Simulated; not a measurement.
# Pd2SnZn, LDA: a self-consistent calculation at fixed positions

Program: an electronic-structure code (development build), plane waves with its own PAW datasets. The cell is a known structure type with other elements put in, then strained and with its atoms displaced. It was generated, and needn't be a real material.

## Input

Lengths are in Å, energies in eV and positions fractional. Keys for the starting density, mixing and convergence are left out.

```yaml
crystal:
  lattice:
    - [0.032305, 3.136052, 3.154643]
    - [3.079041, 0.018318, 3.168631]
    - [3.14779, 3.218788, -0.050431]
  atoms:
    - { symbol: Pd, position: [0.514116, 0.480324, 0.5186] }
    - { symbol: Sn, position: [0.729482, 0.785837, 0.756042] }
    - { symbol: Zn, position: [0.249267, 0.249986, 0.226702] }
    - { symbol: Pd, position: [0.01573, 0.982586, 0.019236] }
kpoints:
  mp_grid: { grid: [5, 5, 5], shift: [0.5, 0.0, 0.5] }
magnetization:
  spin_polarized: false
scf:
  occupations: { method: fermi_dirac, width: 0.0717 }
  lower_state_search: "off"
hamiltonian:
  pseudopotentials: { kind: paw }
  xc: lda
basis:
  ecutwfc: 420
```

## Result

- Free energy: -22816.7189 eV per cell, -5704.1797 eV per atom (its zero depends on the PAW datasets)
- Energy extrapolated to zero smearing: -22816.7085 eV per cell
- Valence electrons: 62
- k-points at the start of the run: 63
- Spin: not polarised

Electrons near each atom are the smooth valence density's integral over a sphere (radii in Å: Pd 1.40, Sn 1.40, Zn 1.40). The spheres may overlap, only waves up to 11 Å⁻¹ are summed, and the values aren't ionic charges.

| Atom | Electrons |
|---|---|
| Pd 1 | 17.44 |
| Sn 2 | 12.53 |
| Zn 3 | 11.41 |
| Pd 4 | 17.45 |

Long-wave Fourier components of the smooth valence density, as its integral over the cell times exp(-iG·r), in electrons:

| h k l | d, Å | Re | Im |
|---|---|---|---|
| 0 0 1 | 3.715 | 1.72 | 0.26 |
| 1 1 1 | 3.638 | -2.69 | -0.56 |
| 0 1 0 | 3.607 | 2.11 | -0.29 |
| 1 0 0 | 3.587 | -1.16 | -0.09 |
| 1 1 0 | 3.186 | 7.18 | 1.35 |
| 1 0 1 | 3.167 | 6.69 | -7.26 |
| 0 1 1 | 3.096 | 7.35 | 0.88 |
| 0 1 -1 | 2.269 | 30.0 | 1.95 |
| 1 1 2 | 2.250 | 29.6 | -2.69 |
| 1 0 -1 | 2.233 | 30.0 | 0.44 |
| 2 1 1 | 2.224 | 29.6 | -2.19 |
| 1 2 1 | 2.208 | 29.3 | -0.68 |
| 1 -1 0 | 2.179 | 28.5 | -1.45 |
| 1 1 -1 | 1.938 | -0.57 | -1.32 |

This state isn't known to be the ground state.
